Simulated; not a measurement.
# PtCdN6C6, r2SCAN: a self-consistent calculation at fixed positions

Program: an electronic-structure code (development build), plane waves with its own PAW datasets. The cell is strained, with displaced atoms. It was generated, and needn't be a real material.

## Input

Lengths are in Å, energies in eV and positions fractional. Keys for the starting density, mixing and convergence are left out.

```yaml
crystal:
  lattice:
    - [-0.08138665, 5.57423226, 5.72311742]
    - [5.34565875, -0.02197228, 5.66370305]
    - [5.23442617, 5.40358532, 0.0892603]
  atoms:
    - { symbol: Pt, position: [0.02242057, 0.98597564, 0.97794643] }
    - { symbol: Cd, position: [0.49636274, 0.51226119, 0.49104255] }
    - { symbol: "N", position: [0.70868712, 0.71786743, 0.29704178] }
    - { symbol: "N", position: [0.30085689, 0.28861994, 0.71006426] }
    - { symbol: "N", position: [0.27718634, 0.71337566, 0.71130508] }
    - { symbol: "N", position: [0.7100145, 0.28608504, 0.29511118] }
    - { symbol: "N", position: [0.7210763, 0.26801218, 0.70892794] }
    - { symbol: "N", position: [0.27353498, 0.72528661, 0.28693253] }
    - { symbol: C, position: [0.81405315, 0.82456205, 0.18395446] }
    - { symbol: C, position: [0.18301092, 0.18607631, 0.82683178] }
    - { symbol: C, position: [0.19547499, 0.81288675, 0.80511574] }
    - { symbol: C, position: [0.80380663, 0.20198009, 0.16629089] }
    - { symbol: C, position: [0.82542769, 0.18587941, 0.81175128] }
    - { symbol: C, position: [0.1993112, 0.82196782, 0.17230685] }
kpoints:
  mp_grid: { grid: [3, 3, 3], shift: [0.0, 0.5, 0.5] }
magnetization:
  spin_polarized: false
scf:
  occupations: { method: cold, width: 0.2183 }
  lower_state_search: "off"
hamiltonian:
  pseudopotentials: { kind: paw }
  xc: r2scan
basis:
  ecutwfc: 500
```

## Result

- Free energy: -24615.7725 eV per cell, -1758.2695 eV per atom (its zero depends on the PAW datasets)
- Energy extrapolated to zero smearing: -24615.7725 eV per cell
- Valence electrons: 92
- k-points at the start of the run: 14
- Spin: not polarised

Electrons near each atom are the smooth valence density's integral over a sphere (radii in Å: Pt 1.40, Cd 1.40, N 1.02, C 1.06). The spheres may overlap, only waves up to 11 Å⁻¹ are summed, and the values aren't ionic charges.

| Atom | Electrons |
|---|---|
| Pt 1 | 17.76 |
| Cd 2 | 18.61 |
| N 3 | 5.21 |
| N 4 | 5.08 |
| N 5 | 5.69 |
| N 6 | 5.36 |
| N 7 | 5.32 |
| N 8 | 5.63 |
| C 9 | 4.45 |
| C 10 | 4.29 |
| C 11 | 5.40 |
| C 12 | 4.64 |
| C 13 | 4.71 |
| C 14 | 5.14 |

Long-wave Fourier components of the smooth valence density, as its integral over the cell times exp(-iG·r), in electrons:

| h k l | d, Å | Re | Im |
|---|---|---|---|
| 1 0 0 | 6.457 | -0.66 | -2.85 |
| 0 1 0 | 6.370 | 0.59 | 2.51 |
| 1 1 1 | 6.325 | -1.15 | 1.15 |
| 0 0 1 | 6.194 | -0.69 | 1.57 |
| 1 1 0 | 5.647 | 51.7 | -1.46 |
| 1 0 1 | 5.496 | 50.7 | 1.34 |
| 0 1 1 | 5.328 | 50.0 | 2.61 |
| 2 1 1 | 3.992 | 20.4 | 1.33 |
| 1 -1 0 | 3.896 | 18.4 | -1.52 |
| 1 2 1 | 3.887 | 20.0 | 2.09 |
| 0 1 -1 | 3.887 | 20.2 | -3.09 |
| 1 0 -1 | 3.864 | 19.9 | -4.95 |
| 1 1 2 | 3.759 | 20.1 | 1.59 |
| 2 1 0 | 3.409 | -1.66 | -2.95 |

This state isn't known to be the ground state.
